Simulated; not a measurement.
# Ir2S2F10, r2SCAN: a self-consistent calculation at fixed positions

Program: an electronic-structure code (development build), plane waves with its own PAW datasets. The cell is a known structure type with other elements put in, at an estimated volume. It was generated, and needn't be a real material.

## Input

Lengths are in Å, energies in eV and positions fractional. Keys for the starting density, mixing and convergence are left out.

```yaml
crystal:
  lattice:
    - [3.657222, 0.0, 0.0]
    - [1.828611, -5.02808, 0.0]
    - [0.0, 0.0, -9.732657]
  atoms:
    - { symbol: Ir, position: [0.5, 0.0, 0.0] }
    - { symbol: Ir, position: [0.5, 0.0, 0.5] }
    - { symbol: S, position: [0.2059, 0.5882, 0.75] }
    - { symbol: S, position: [0.7941, 0.4118, 0.25] }
    - { symbol: F, position: [0.3296, 0.3408, 0.8824] }
    - { symbol: F, position: [0.6704, 0.6592, 0.3824] }
    - { symbol: F, position: [0.6704, 0.6592, 0.1176] }
    - { symbol: F, position: [0.3296, 0.3408, 0.6176] }
    - { symbol: F, position: [0.0731, 0.8538, 0.8844] }
    - { symbol: F, position: [0.9269, 0.1462, 0.3844] }
    - { symbol: F, position: [0.9269, 0.1462, 0.1156] }
    - { symbol: F, position: [0.0731, 0.8538, 0.6156] }
    - { symbol: F, position: [0.6923, 0.6154, 0.75] }
    - { symbol: F, position: [0.3077, 0.3846, 0.25] }
kpoints:
  mp_grid: { grid: [5, 4, 2], shift: [0.0, 0.0, 0.0] }
magnetization:
  spin_polarized: false
scf:
  occupations: { method: fermi_dirac }
  lower_state_search: "off"
hamiltonian:
  pseudopotentials: { kind: paw }
  xc: r2scan
basis:
  ecutwfc: 500
```

## Result

- Free energy: -33784.5499 eV per cell, -2413.1821 eV per atom (its zero depends on the PAW datasets)
- Energy extrapolated to zero smearing: -33784.4041 eV per cell
- Valence electrons: 116
- k-points at the start of the run: 22
- Spin: not polarised

Electrons near each atom are the smooth valence density's integral over a sphere (radii in Å: Ir 1.40, S 1.32, F 0.96). The spheres may overlap, only waves up to 11 Å⁻¹ are summed, and the values aren't ionic charges.

| Atom | Electrons |
|---|---|
| Ir 1 | 15.70 |
| Ir 2 | 15.70 |
| S 3 | 6.19 |
| S 4 | 6.19 |
| F 5 | 6.78 |
| F 6 | 6.78 |
| F 7 | 6.78 |
| F 8 | 6.78 |
| F 9 | 6.72 |
| F 10 | 6.72 |
| F 11 | 6.72 |
| F 12 | 6.72 |
| F 13 | 6.80 |
| F 14 | 6.80 |

Long-wave Fourier components of the smooth valence density, as its integral over the cell times exp(-iG·r), in electrons:

| h k l | d, Å | Re | Im |
|---|---|---|---|
| 0 1 0 | 5.028 | 12.7 | 0.00 |
| 0 0 2 | 4.866 | 11.8 | 0.00 |
| 0 1 1 | 4.467 | -11.2 | 0.00 |
| 0 1 -1 | 4.467 | 11.2 | 0.00 |
| 0 1 2 | 3.497 | 36.5 | 0.00 |
| 0 1 -2 | 3.497 | 36.5 | 0.00 |
| 1 0 0 | 3.437 | -15.4 | 0.00 |
| 1 1 0 | 3.437 | -15.4 | 0.00 |
| 1 0 1 | 3.241 | 14.3 | 0.00 |
| 1 0 -1 | 3.241 | -14.3 | 0.00 |
| 1 1 1 | 3.241 | -14.3 | 0.00 |
| 1 1 -1 | 3.241 | 14.3 | 0.00 |
| 1 0 2 | 2.807 | -14.9 | 0.00 |
| 1 0 -2 | 2.807 | -14.9 | 0.00 |

This state isn't known to be the ground state.
